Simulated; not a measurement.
# Se3Ge4, r2SCAN: a self-consistent calculation at fixed positions

Program: an electronic-structure code (development build), plane waves with its own PAW datasets. The cell is a known structure type with other elements put in, at an estimated volume. It was generated, and needn't be a real material.

## Input

Lengths are in Å, energies in eV and positions fractional. Keys for the starting density, mixing and convergence are left out.

```yaml
crystal:
  lattice:
    - [0.659767, -3.896649, 0.0]
    - [0.0, 2.004175, -3.406237]
    - [11.836858, 0.0, 0.0]
  atoms:
    - { symbol: Se, position: [0.0, 0.0, 0.0] }
    - { symbol: Ge, position: [0.7142, 0.8571, 0.4287] }
    - { symbol: Ge, position: [0.2858, 0.1429, 0.5713] }
    - { symbol: Ge, position: [0.4286, 0.7143, 0.8571] }
    - { symbol: Ge, position: [0.5714, 0.2857, 0.1429] }
    - { symbol: Se, position: [0.1428, 0.5714, 0.2858] }
    - { symbol: Se, position: [0.8572, 0.4286, 0.7142] }
kpoints:
  mp_grid: { grid: [5, 5, 2], shift: [0.0, 0.0, 0.5] }
magnetization:
  spin_polarized: false
scf:
  occupations: { method: fermi_dirac }
  lower_state_search: "off"
hamiltonian:
  pseudopotentials: { kind: paw }
  xc: r2scan
total_charge: 1
basis:
  ecutwfc: 500
```

## Result

- Free energy: -33654.6502 eV per cell, -4807.8072 eV per atom (its zero depends on the PAW datasets)
- Energy extrapolated to zero smearing: -33654.6053 eV per cell
- Valence electrons: 103
- k-points at the start of the run: 15
- Spin: not polarised

Electrons near each atom are the smooth valence density's integral over a sphere (radii in Å: Se 1.40, Ge 1.40). The spheres may overlap, only waves up to 11 Å⁻¹ are summed, and the values aren't ionic charges.

| Atom | Electrons |
|---|---|
| Se 1 | 14.81 |
| Ge 2 | 12.43 |
| Ge 3 | 12.43 |
| Ge 4 | 12.36 |
| Ge 5 | 12.36 |
| Se 6 | 14.78 |
| Se 7 | 14.78 |

Long-wave Fourier components of the smooth valence density, as its integral over the cell times exp(-iG·r), in electrons:

| h k l | d, Å | Re | Im |
|---|---|---|---|
| 0 0 1 | 11.615 | 1.07 | 0.00 |
| 0 0 2 | 5.807 | -1.42 | 0.00 |
| 0 0 3 | 3.872 | 3.61 | 0.00 |
| 1 0 1 | 3.406 | -1.17 | 0.00 |
| 1 -1 0 | 3.406 | -1.17 | 0.00 |
| 0 1 0 | 3.406 | -1.17 | 0.00 |
| 1 0 0 | 3.358 | 3.30 | 0.00 |
| 1 -1 1 | 3.358 | 3.29 | 0.00 |
| 0 1 1 | 3.358 | 3.29 | 0.00 |
| 1 0 2 | 3.186 | 0.81 | 0.00 |
| 1 -1 -1 | 3.186 | 0.81 | 0.00 |
| 0 1 -1 | 3.186 | 0.81 | 0.00 |
| 0 1 2 | 3.072 | 3.02 | 0.00 |
| 1 0 -1 | 3.072 | 3.03 | 0.00 |

This state isn't known to be the ground state.
